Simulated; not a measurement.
# Rb2N4, revPBE: a self-consistent calculation at fixed positions

Program: an electronic-structure code (development build), plane waves with its own PAW datasets. The cell is a crystal's, with a point defect. It was generated, and needn't be a real material.

## Input

Lengths are in Å, energies in eV and positions fractional. Keys for the starting density, mixing and convergence are left out.

```yaml
crystal:
  lattice:
    - [0.892496, -2.011924, -3.713623]
    - [0.011434, 2.22391, -3.724657]
    - [9.653469, 2.047363, 3.702409]
  atoms:
    - { symbol: Rb, position: [0.227797, 0.195909, 0.655895] }
    - { symbol: "N", position: [0.156691, 0.107203, 0.407771] }
    - { symbol: "N", position: [0.835546, 0.886518, 0.585579] }
    - { symbol: Rb, position: [0.976101, 0.006999, 0.00746] }
    - { symbol: "N", position: [0.37739, 0.398139, 0.177076] }
    - { symbol: "N", position: [0.568319, 0.631926, 0.816861] }
kpoints:
  mp_grid: { grid: [5, 5, 2], shift: [0.5, 0.5, 0.0] }
magnetization:
  spin_polarized: false
scf:
  occupations: { method: fermi_dirac }
  lower_state_search: "off"
hamiltonian:
  pseudopotentials: { kind: paw }
  xc: revpbe
total_charge: 1
basis:
  ecutwfc: 420
```

## Result

- Free energy: -8064.2408 eV per cell, -1344.0401 eV per atom (its zero depends on the PAW datasets)
- Energy extrapolated to zero smearing: -8063.9064 eV per cell
- Valence electrons: 37
- k-points at the start of the run: 26
- Spin: not polarised

Electrons near each atom are the smooth valence density's integral over a sphere (radii in Å: Rb 1.40, N 1.02). The spheres may overlap, only waves up to 11 Å⁻¹ are summed, and the values aren't ionic charges.

| Atom | Electrons |
|---|---|
| Rb 1 | 7.52 |
| N 2 | 3.95 |
| N 3 | 4.11 |
| Rb 4 | 7.43 |
| N 5 | 4.03 |
| N 6 | 4.15 |

Long-wave Fourier components of the smooth valence density, as its integral over the cell times exp(-iG·r), in electrons:

| h k l | d, Å | Re | Im |
|---|---|---|---|
| 0 0 1 | 10.251 | -0.53 | 6.34 |
| 0 0 2 | 5.125 | 2.16 | -6.71 |
| 0 1 0 | 3.731 | 7.16 | -4.43 |
| 1 1 -1 | 3.718 | 4.65 | 5.65 |
| 1 0 0 | 3.710 | 3.74 | -5.20 |
| 1 1 0 | 3.645 | 1.32 | -1.71 |
| 0 1 -1 | 3.644 | 0.02 | 1.04 |
| 1 0 -1 | 3.633 | 1.54 | 3.39 |
| 0 0 3 | 3.417 | 3.46 | -0.02 |
| 0 1 1 | 3.383 | -5.60 | 3.59 |
| 1 1 -2 | 3.363 | -4.44 | -2.32 |
| 1 0 1 | 3.360 | -3.76 | 2.17 |
| 1 1 1 | 3.207 | 12.4 | -1.55 |
| 0 1 -2 | 3.197 | 13.0 | 2.46 |

This state isn't known to be the ground state.
